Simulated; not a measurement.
# AgMgSb, PBEsol: a self-consistent calculation at fixed positions

Program: an electronic-structure code (development build), plane waves with its own PAW datasets. The cell is strained, with displaced atoms. It was generated, and needn't be a real material.

## Input

Lengths are in Å, energies in eV and positions fractional. Keys for the starting density, mixing and convergence are left out.

```yaml
crystal:
  lattice:
    - [0.041908, 3.397832, 3.434648]
    - [3.382152, 0.058082, 3.418474]
    - [3.424068, 3.423575, 0.016165]
  atoms:
    - { symbol: Ag, position: [0.260088, 0.255011, 0.228835] }
    - { symbol: Mg, position: [0.504198, 0.50618, 0.477453] }
    - { symbol: Sb, position: [0.967849, 0.028816, 0.972519] }
kpoints:
  mp_grid: { grid: [5, 5, 5], shift: [0.0, 0.5, 0.5] }
magnetization:
  spin_polarized: false
scf:
  occupations: { method: fermi_dirac }
  lower_state_search: "off"
hamiltonian:
  pseudopotentials: { kind: paw }
  xc: pbesol
basis:
  ecutwfc: 420
```

## Result

- Free energy: -15842.8736 eV per cell, -5280.9579 eV per atom (its zero depends on the PAW datasets)
- Energy extrapolated to zero smearing: -15842.8628 eV per cell
- Valence electrons: 44
- k-points at the start of the run: 63
- Spin: not polarised

Electrons near each atom are the smooth valence density's integral over a sphere (radii in Å: Ag 1.40, Mg 1.40, Sb 1.40). The spheres may overlap, only waves up to 11 Å⁻¹ are summed, and the values aren't ionic charges.

| Atom | Electrons |
|---|---|
| Ag 1 | 18.08 |
| Mg 2 | 8.72 |
| Sb 3 | 13.05 |

Long-wave Fourier components of the smooth valence density, as the integral over the cell of the density times exp(-iG·r), in electrons:

| h k l | d, Å | Re | Im |
|---|---|---|---|
| 1 1 1 | 3.964 | 2.22 | 16.3 |
| 0 0 1 | 3.939 | 4.83 | -13.9 |
| 1 0 0 | 3.898 | 1.76 | -12.3 |
| 0 1 0 | 3.874 | 2.26 | -16.3 |
| 1 1 0 | 3.418 | 3.50 | 1.01 |
| 0 1 1 | 3.381 | 3.46 | -0.71 |
| 1 0 1 | 3.381 | 2.75 | 3.45 |
| 1 1 2 | 2.421 | 23.2 | 5.72 |
| 2 1 1 | 2.415 | 23.4 | 2.79 |
| 1 0 -1 | 2.404 | 23.6 | -2.89 |
| 1 2 1 | 2.404 | 23.9 | 0.40 |
| 0 1 -1 | 2.392 | 23.1 | -5.28 |
| 1 -1 0 | 2.362 | 23.0 | 2.35 |
| 2 2 1 | 2.067 | -0.46 | -7.40 |

This state isn't known to be the ground state.
